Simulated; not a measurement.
# HoAs2Co4, PBE: a self-consistent calculation at fixed positions

Program: an electronic-structure code (development build), plane waves with its own PAW datasets. The cell is a known structure type with other elements put in, then strained and with its atoms displaced. It was generated, and needn't be a real material.

## Input

Lengths are in Å, energies in eV and positions fractional. Keys for the starting density, mixing and convergence are left out.

```yaml
crystal:
  lattice:
    - [1.971635, 3.506586, 0.027416]
    - [-2.021097, 3.535143, 0.044033]
    - [-0.01442, -2.270518, 7.454327]
  atoms:
    - { symbol: Ho, position: [0.008806, 0.973389, 0.980593] }
    - { symbol: As, position: [0.24347, 0.282227, 0.741945] }
    - { symbol: As, position: [0.784682, 0.76643, 0.275046] }
    - { symbol: Co, position: [0.134966, 0.130818, 0.443793] }
    - { symbol: Co, position: [0.889825, 0.890593, 0.564379] }
    - { symbol: Co, position: [0.44798, 0.411083, 0.306005] }
    - { symbol: Co, position: [0.544622, 0.587561, 0.691989] }
kpoints:
  mp_grid: { grid: [5, 5, 3], shift: [0.5, 0.5, 0.0] }
magnetization:
  spin_polarized: false
scf:
  occupations: { method: fermi_dirac }
  lower_state_search: "off"
hamiltonian:
  pseudopotentials: { kind: paw }
  xc: pbe
basis:
  ecutwfc: 420
```

## Result

- Free energy: -41535.5488 eV per cell, -5933.6498 eV per atom (its zero depends on the PAW datasets)
- Energy extrapolated to zero smearing: -41535.0832 eV per cell
- Valence electrons: 119
- k-points at the start of the run: 38
- Spin: not polarised

Electrons near each atom are the smooth valence density's integral over a sphere (radii in Å: Ho 1.40, As 1.40, Co 1.39). The spheres may overlap, only waves up to 11 Å⁻¹ are summed, and the values aren't ionic charges.

| Atom | Electrons |
|---|---|
| Ho 1 | 18.93 |
| As 2 | 14.57 |
| As 3 | 14.63 |
| Co 4 | 17.09 |
| Co 5 | 17.19 |
| Co 6 | 16.96 |
| Co 7 | 16.99 |

Long-wave Fourier components of the smooth valence density, as its integral over the cell times exp(-iG·r), in electrons:

| h k l | d, Å | Re | Im |
|---|---|---|---|
| 0 0 1 | 7.477 | -25.0 | 3.19 |
| 0 0 2 | 3.738 | -7.99 | 4.85 |
| 1 1 -1 | 3.467 | -1.27 | -1.84 |
| 0 1 0 | 3.461 | 10.2 | 1.22 |
| 1 0 0 | 3.413 | 11.0 | -3.18 |
| 1 1 0 | 3.378 | 12.3 | 7.13 |
| 0 1 -1 | 3.320 | 3.20 | 3.19 |
| 1 0 -1 | 3.296 | -1.68 | -0.98 |
| 0 1 1 | 2.989 | 4.25 | 1.88 |
| 1 1 -2 | 2.954 | 16.7 | -2.89 |
| 1 0 1 | 2.944 | 10.8 | 0.58 |
| 1 1 1 | 2.797 | 17.7 | 4.12 |
| 0 1 -2 | 2.734 | 26.0 | -1.27 |
| 1 0 -2 | 2.732 | 27.3 | -3.61 |

This state isn't known to be the ground state.
